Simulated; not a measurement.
# Cl4O8Cu4, PBE +U: a self-consistent calculation at fixed positions

Program: an electronic-structure code (development build), plane waves with its own PAW datasets. The cell is a known structure type with other elements put in, at an estimated volume. It was generated, and needn't be a real material.

## Input

Lengths are in Å, energies in eV and positions fractional. Keys for the starting density, mixing and convergence are left out.

```yaml
crystal:
  lattice:
    - [1.49090423, 2.58232161, 0.0]
    - [4.4727107, -2.58232161, 0.0]
    - [0.0, 0.0, 12.5810444]
  atoms:
    - { symbol: Cl, position: [0.0, 0.3333, 0.25] }
    - { symbol: Cl, position: [0.5, 0.8333, 0.25] }
    - { symbol: Cl, position: [0.49995, 0.16665, 0.75] }
    - { symbol: Cl, position: [0.99995, 0.66665, 0.75] }
    - { symbol: O, position: [0.0, 0.3333, 0.0781] }
    - { symbol: O, position: [0.5, 0.8333, 0.0781] }
    - { symbol: O, position: [0.49995, 0.16665, 0.5781] }
    - { symbol: O, position: [0.99995, 0.66665, 0.5781] }
    - { symbol: O, position: [0.0, 0.3333, 0.4219] }
    - { symbol: O, position: [0.5, 0.8333, 0.4219] }
    - { symbol: O, position: [5.0e-05, 0.66665, 0.9219] }
    - { symbol: O, position: [0.50005, 0.16665, 0.9219] }
    - { symbol: Cu, position: [0.0, 0.0, 0.0] }
    - { symbol: Cu, position: [0.5, 0.5, 0.0] }
    - { symbol: Cu, position: [0.0, 0.0, 0.5] }
    - { symbol: Cu, position: [0.5, 0.5, 0.5] }
kpoints:
  mp_grid: { grid: [6, 4, 2], shift: [0.0, 0.0, 0.5] }
magnetization:
  spin_polarized: true
scf:
  occupations: { method: fermi_dirac }
hamiltonian:
  pseudopotentials: { kind: paw }
  xc: pbe
  hubbard:
    projectors: all-electron-ortho-atomic
    sites: [{ species: Cu, l: d, u_eff: 5.33 }]
basis:
  ecutwfc: 420
```

## Result

- Free energy: -35331.8421 eV per cell, -2208.2401 eV per atom (its zero depends on the PAW datasets)
- Energy extrapolated to zero smearing: -35331.7125 eV per cell
- Valence electrons: 152
- k-points at the start of the run: 24
- Spin: collinear
- Total spin moment of the cell: about -4.8 μB

Electrons near each atom are the smooth valence density's integral over a sphere (radii in Å: Cl 1.28, O 0.95, Cu 1.40). The spheres may overlap, only waves up to 11 Å⁻¹ are summed, and the values aren't ionic charges. The spin moments are the program's own, from other spheres that don't overlap.

| Atom | Electrons | Spin moment, μB |
|---|---|---|
| Cl 1 | 5.96 | 0.10 |
| Cl 2 | 5.96 | 0.10 |
| Cl 3 | 5.96 | 0.10 |
| Cl 4 | 5.96 | 0.10 |
| O 5 | 5.50 | -0.32 |
| O 6 | 5.50 | -0.32 |
| O 7 | 5.50 | -0.32 |
| O 8 | 5.50 | -0.32 |
| O 9 | 5.50 | -0.32 |
| O 10 | 5.50 | -0.32 |
| O 11 | 5.50 | -0.32 |
| O 12 | 5.50 | -0.32 |
| Cu 13 | 19.29 | -0.64 |
| Cu 14 | 19.29 | -0.64 |
| Cu 15 | 19.29 | -0.64 |
| Cu 16 | 19.29 | -0.64 |

Long-wave Fourier components of the smooth valence density, as its integral over the cell times exp(-iG·r), in electrons:

| h k l | d, Å | Re | Im |
|---|---|---|---|
| 0 0 2 | 6.290 | 71.6 | 0.00 |
| 0 0 4 | 3.145 | 59.9 | 0.00 |
| 1 -1 0 | 2.582 | 33.0 | 0.00 |
| 1 1 0 | 2.582 | 33.0 | 0.00 |
| 0 2 0 | 2.582 | 33.0 | -0.01 |
| 1 -1 1 | 2.530 | 21.0 | 0.00 |
| 1 -1 -1 | 2.530 | -21.0 | 0.00 |
| 1 1 1 | 2.530 | -21.0 | 0.00 |
| 1 1 -1 | 2.530 | 21.0 | 0.01 |
| 0 2 1 | 2.530 | 21.0 | 0.01 |
| 0 2 -1 | 2.530 | -21.0 | -0.01 |
| 1 -1 2 | 2.389 | 47.6 | 0.00 |
| 1 -1 -2 | 2.389 | 47.6 | 0.00 |
| 1 1 2 | 2.389 | 47.6 | 0.00 |

This state isn't known to be the ground state.
